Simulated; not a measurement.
# Rb2Cd2Br6, r2SCAN: a self-consistent calculation at fixed positions

Program: an electronic-structure code (development build), plane waves with its own PAW datasets. The cell is a known structure type with other elements put in, then strained and with its atoms displaced. It was generated, and needn't be a real material.

## Input

Lengths are in Å, energies in eV and positions fractional. Keys for the starting density, mixing and convergence are left out.

```yaml
crystal:
  lattice:
    - [4.032078, 6.929835, 0.128876]
    - [-3.906655, 6.857421, -0.139445]
    - [0.234083, -0.005323, 6.881243]
  atoms:
    - { symbol: Rb, position: [0.341294, 0.339256, 0.651151] }
    - { symbol: Rb, position: [0.6478, 0.67555, 0.147021] }
    - { symbol: Cd, position: [0.984349, 0.01221, 0.360137] }
    - { symbol: Cd, position: [0.965476, 0.010051, 0.882324] }
    - { symbol: Br, position: [0.316406, 0.842177, 0.657212] }
    - { symbol: Br, position: [0.188094, 0.130671, 0.131712] }
    - { symbol: Br, position: [0.846654, 0.31636, 0.619419] }
    - { symbol: Br, position: [0.691552, 0.13927, 0.123286] }
    - { symbol: Br, position: [0.865396, 0.84657, 0.630836] }
    - { symbol: Br, position: [0.160668, 0.686044, 0.109316] }
kpoints:
  mp_grid: { grid: [3, 3, 3], shift: [0.5, 0.5, 0.0] }
magnetization:
  spin_polarized: false
scf:
  occupations: { method: cold, width: 0.0133 }
  lower_state_search: "off"
hamiltonian:
  pseudopotentials: { kind: paw }
  xc: r2scan
basis:
  ecutwfc: 500
```

## Result

- Free energy: -39863.0184 eV per cell, -3986.3018 eV per atom (its zero depends on the PAW datasets)
- Energy extrapolated to zero smearing: -39863.0184 eV per cell
- Valence electrons: 100
- k-points at the start of the run: 14
- Spin: not polarised

Electrons near each atom are the smooth valence density's integral over a sphere (radii in Å: Rb 1.40, Cd 1.40, Br 1.40). The spheres may overlap, only waves up to 11 Å⁻¹ are summed, and the values aren't ionic charges.

| Atom | Electrons |
|---|---|
| Rb 1 | 7.42 |
| Rb 2 | 7.42 |
| Cd 3 | 18.61 |
| Cd 4 | 18.73 |
| Br 5 | 6.09 |
| Br 6 | 6.10 |
| Br 7 | 6.12 |
| Br 8 | 6.20 |
| Br 9 | 6.18 |
| Br 10 | 6.12 |

Long-wave Fourier components of the smooth valence density, as its integral over the cell times exp(-iG·r), in electrons:

| h k l | d, Å | Re | Im |
|---|---|---|---|
| 1 0 0 | 6.925 | 35.8 | 4.12 |
| 1 1 0 | 6.893 | 38.6 | 3.51 |
| 0 0 1 | 6.869 | 3.16 | -0.50 |
| 0 1 0 | 6.816 | 38.8 | -1.11 |
| 1 0 1 | 5.025 | 2.53 | 0.68 |
| 0 1 -1 | 4.989 | 0.52 | 5.66 |
| 1 1 -1 | 4.872 | 6.62 | 0.82 |
| 1 1 1 | 4.860 | -3.99 | 0.05 |
| 1 0 -1 | 4.741 | -2.44 | 2.30 |
| 0 1 1 | 4.701 | 5.56 | 0.52 |
| 2 1 0 | 4.007 | 32.8 | 9.54 |
| 1 -1 0 | 3.962 | 32.6 | 6.77 |
| 1 2 0 | 3.944 | 33.8 | 1.19 |
| 1 -1 1 | 3.537 | 0.28 | -0.58 |

This state isn't known to be the ground state.
